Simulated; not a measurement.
# CsNbBr3, a composed functional: a self-consistent calculation at fixed positions

Program: an electronic-structure code (development build), plane waves with its own PAW datasets. The cell is a known structure type with other elements put in, then strained and with its atoms displaced. It was generated, and needn't be a real material.

## Input

Lengths are in Å, energies in eV and positions fractional. Keys for the starting density, mixing and convergence are left out.

```yaml
crystal:
  lattice:
    - [5.409228, -0.050048, -0.112433]
    - [-0.050048, 5.079569, -0.165583]
    - [-0.112433, -0.165583, 5.514399]
  atoms:
    - { symbol: Cs, position: [0.006612, 0.994131, 0.001398] }
    - { symbol: Nb, position: [0.500447, 0.511979, 0.489793], spin: 1.0 }
    - { symbol: Br, position: [0.975526, 0.484546, 0.511215] }
    - { symbol: Br, position: [0.494343, 0.982592, 0.500761] }
    - { symbol: Br, position: [0.503353, 0.501995, 0.992959] }
kpoints:
  mp_grid: { grid: [4, 4, 3], shift: [0, 0, 0] }
magnetization:
  spin_polarized: true
scf:
  occupations: { method: fermi_dirac }
hamiltonian:
  pseudopotentials: { kind: paw }
  xc:
    exchange: pbe
    correlation: pbe
    exx: { coeff: 0.272, omega: 0.214 }
basis:
  ecutwfc: 420
```

## Result

- Free energy: -18591.5036 eV per cell, -3718.3007 eV per atom (its zero depends on the PAW datasets)
- Energy extrapolated to zero smearing: -18591.5034 eV per cell
- Valence electrons: 43
- k-points at the start of the run: 26
- Spin: collinear
- Total spin moment of the cell: about 3.0 μB

Electrons near each atom are the smooth valence density's integral over a sphere (radii in Å: Cs 1.40, Nb 1.40, Br 1.40). The spheres may overlap, only waves up to 11 Å⁻¹ are summed, and the values aren't ionic charges. The spin moments are the program's own, from other spheres that don't overlap.

| Atom | Electrons | Spin moment, μB |
|---|---|---|
| Cs 1 | 6.69 | 0.01 |
| Nb 2 | 11.34 | 1.67 |
| Br 3 | 6.21 | 0.03 |
| Br 4 | 6.33 | 0.05 |
| Br 5 | 6.18 | 0.03 |

Long-wave Fourier components of the smooth valence density, as its integral over the cell times exp(-iG·r), in electrons:

| h k l | d, Å | Re | Im |
|---|---|---|---|
| 0 0 1 | 5.502 | -9.55 | -0.07 |
| 1 0 0 | 5.405 | -9.60 | 0.54 |
| 0 1 0 | 5.072 | -9.30 | 1.11 |
| 1 0 -1 | 3.940 | 9.03 | -1.26 |
| 0 1 -1 | 3.852 | 8.67 | -0.56 |
| 1 0 1 | 3.777 | 8.63 | -0.03 |
| 1 -1 0 | 3.738 | 8.54 | 0.30 |
| 1 1 0 | 3.660 | 8.53 | -2.38 |
| 0 1 1 | 3.617 | 8.33 | -0.42 |
| 1 1 -1 | 3.157 | 5.44 | 2.33 |
| 1 -1 1 | 3.117 | 5.41 | -1.44 |
| 1 -1 -1 | 3.067 | 5.07 | -0.26 |
| 1 1 1 | 2.948 | 4.43 | 1.03 |
| 0 0 2 | 2.751 | 15.8 | 0.61 |

This state isn't known to be the ground state.
